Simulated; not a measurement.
# F6Rh2, LDA: a self-consistent calculation at fixed positions

Program: an electronic-structure code (development build), plane waves with its own PAW datasets. The cell is strained, with displaced atoms. It was generated, and needn't be a real material.

## Input

Lengths are in Å, energies in eV and positions fractional. Keys for the starting density, mixing and convergence are left out.

```yaml
crystal:
  lattice:
    - [2.161294, -1.555676, -4.012574]
    - [0.105481, 2.749122, -3.984081]
    - [2.964361, 1.663309, 3.946274]
  atoms:
    - { symbol: F, position: [0.920188, 0.587503, 0.720665] }
    - { symbol: F, position: [0.21812, 0.907755, 0.741616] }
    - { symbol: F, position: [0.568903, 0.282208, 0.748379] }
    - { symbol: F, position: [0.08585, 0.442478, 0.27124] }
    - { symbol: F, position: [0.755237, 0.090902, 0.277982] }
    - { symbol: F, position: [0.410826, 0.776116, 0.239735] }
    - { symbol: Rh, position: [0.978613, 0.062681, 0.057447], spin: 1, spin_axis: [-0.68668, -0.07702, -0.72287] }
    - { symbol: Rh, position: [0.512377, 0.513063, 0.512419], spin: 1, spin_axis: [-0.29538, 0.63436, 0.71438] }
kpoints:
  mp_grid: { grid: [5, 5, 4], shift: [0.0, 0.0, 0.0] }
magnetization:
  noncollinear: true
  spin_orbit: false
scf:
  occupations: { method: gaussian, width: 0.1777 }
hamiltonian:
  pseudopotentials: { kind: paw }
  xc: lda
basis:
  ecutwfc: 420
```

## Result

- Free energy: -17313.6469 eV per cell, -2164.2059 eV per atom (its zero depends on the PAW datasets)
- Energy extrapolated to zero smearing: -17313.6468 eV per cell
- Valence electrons: 76
- k-points at the start of the run: 51
- Spin: spinor wavefunctions, with every site's spin moment under 0.01 μB

Electrons near each atom are the smooth valence density's integral over a sphere (radii in Å: F 0.96, Rh 1.40). The spheres may overlap, only waves up to 11 Å⁻¹ are summed, and the values aren't ionic charges.

| Atom | Electrons |
|---|---|
| F 1 | 6.68 |
| F 2 | 6.68 |
| F 3 | 6.77 |
| F 4 | 6.75 |
| F 5 | 6.76 |
| F 6 | 6.74 |
| Rh 7 | 16.92 |
| Rh 8 | 17.05 |

Long-wave Fourier components of the smooth valence density, as the integral over the cell of the density times exp(-iG·r), in electrons:

| h k l | d, Å | Re | Im |
|---|---|---|---|
| 0 0 1 | 4.433 | -3.87 | -3.50 |
| 0 1 0 | 4.033 | -1.82 | -2.67 |
| 1 1 -1 | 3.984 | 1.64 | -1.04 |
| 1 0 0 | 3.899 | 1.23 | 1.83 |
| 1 0 -1 | 3.580 | 20.1 | 3.87 |
| 1 1 0 | 3.577 | 24.7 | -3.68 |
| 0 1 -1 | 3.430 | 23.5 | 1.59 |
| 0 1 1 | 2.675 | 16.9 | -8.92 |
| 1 1 -2 | 2.585 | 18.2 | 2.47 |
| 1 0 1 | 2.538 | 16.2 | -3.77 |
| 1 2 -1 | 2.418 | 3.96 | -1.81 |
| 2 1 -1 | 2.407 | 2.04 | 0.38 |
| 1 -1 0 | 2.381 | 2.34 | 2.52 |
| 1 0 -2 | 2.282 | -2.44 | 6.24 |

This state isn't known to be the ground state.
